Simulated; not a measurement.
# Cs2Au2Te2, a composed functional: a self-consistent calculation at fixed positions

Program: an electronic-structure code (development build), plane waves with its own PAW datasets. The cell is strained, with displaced atoms. It was generated, and needn't be a real material.

## Input

Lengths are in Å, energies in eV and positions fractional. Keys for the starting density, mixing and convergence are left out.

```yaml
crystal:
  lattice:
    - [6.04883, 0.022732, -0.002477]
    - [0.019496, 5.205822, 0.095204]
    - [-0.00286, 0.128178, 6.999134]
  atoms:
    - { symbol: Cs, position: [0.238997, 0.495744, 0.712749] }
    - { symbol: Cs, position: [0.749665, 0.504524, 0.279024] }
    - { symbol: Au, position: [0.999474, 0.994574, 0.988456] }
    - { symbol: Au, position: [0.521982, 0.0186, 0.012711] }
    - { symbol: Te, position: [0.255163, 0.993196, 0.289938] }
    - { symbol: Te, position: [0.744588, 0.0381, 0.700204] }
kpoints:
  mp_grid: { grid: [2, 2, 2], shift: [0, 0, 0] }
magnetization:
  spin_polarized: false
scf:
  occupations: { method: fermi_dirac, width: 0.0299 }
hamiltonian:
  pseudopotentials: { kind: paw }
  xc: { preset: r2scan0, exx: 0.051 }
basis:
  ecutwfc: 500
```

## Result

The hybrid ran on the mesh above. Its free energy and density were then corrected to a 3×4×3 mesh, by adding the change that an r2SCAN run showed between the two meshes.

- Free energy: -51692.1447 eV per cell, -8615.3574 eV per atom (its zero depends on the PAW datasets)
- Valence electrons: 88
- k-points at the start of the run: 8
- Spin: not polarised

Electrons near each atom are the smooth valence density's integral over a sphere (radii in Å: Cs 1.40, Au 1.40, Te 1.40). The spheres may overlap, only waves up to 11 Å⁻¹ are summed, and the values aren't ionic charges.

| Atom | Electrons |
|---|---|
| Cs 1 | 6.69 |
| Cs 2 | 6.70 |
| Au 3 | 17.96 |
| Au 4 | 17.99 |
| Te 5 | 14.25 |
| Te 6 | 14.27 |

Long-wave Fourier components of the smooth valence density, as the integral over the cell of the density times exp(-iG·r), in electrons:

| h k l | d, Å | Re | Im |
|---|---|---|---|
| 0 0 1 | 6.996 | 23.5 | -0.45 |
| 1 0 0 | 6.049 | -0.32 | 2.37 |
| 0 1 0 | 5.203 | 46.0 | -3.86 |
| 1 0 -1 | 4.578 | 13.7 | -1.01 |
| 1 0 1 | 4.573 | -13.1 | 4.35 |
| 0 1 1 | 4.250 | 28.2 | -1.04 |
| 0 1 -1 | 4.104 | 21.2 | 0.09 |
| 1 1 0 | 3.959 | 2.36 | 3.85 |
| 1 -1 0 | 3.930 | -4.01 | -0.52 |
| 0 0 2 | 3.498 | 0.91 | -1.71 |
| 1 1 1 | 3.487 | -27.5 | 6.75 |
| 1 -1 -1 | 3.469 | 28.3 | -0.64 |
| 1 1 -1 | 3.406 | 26.6 | -0.58 |
| 1 -1 1 | 3.386 | -25.5 | -1.03 |

This state isn't known to be the ground state.
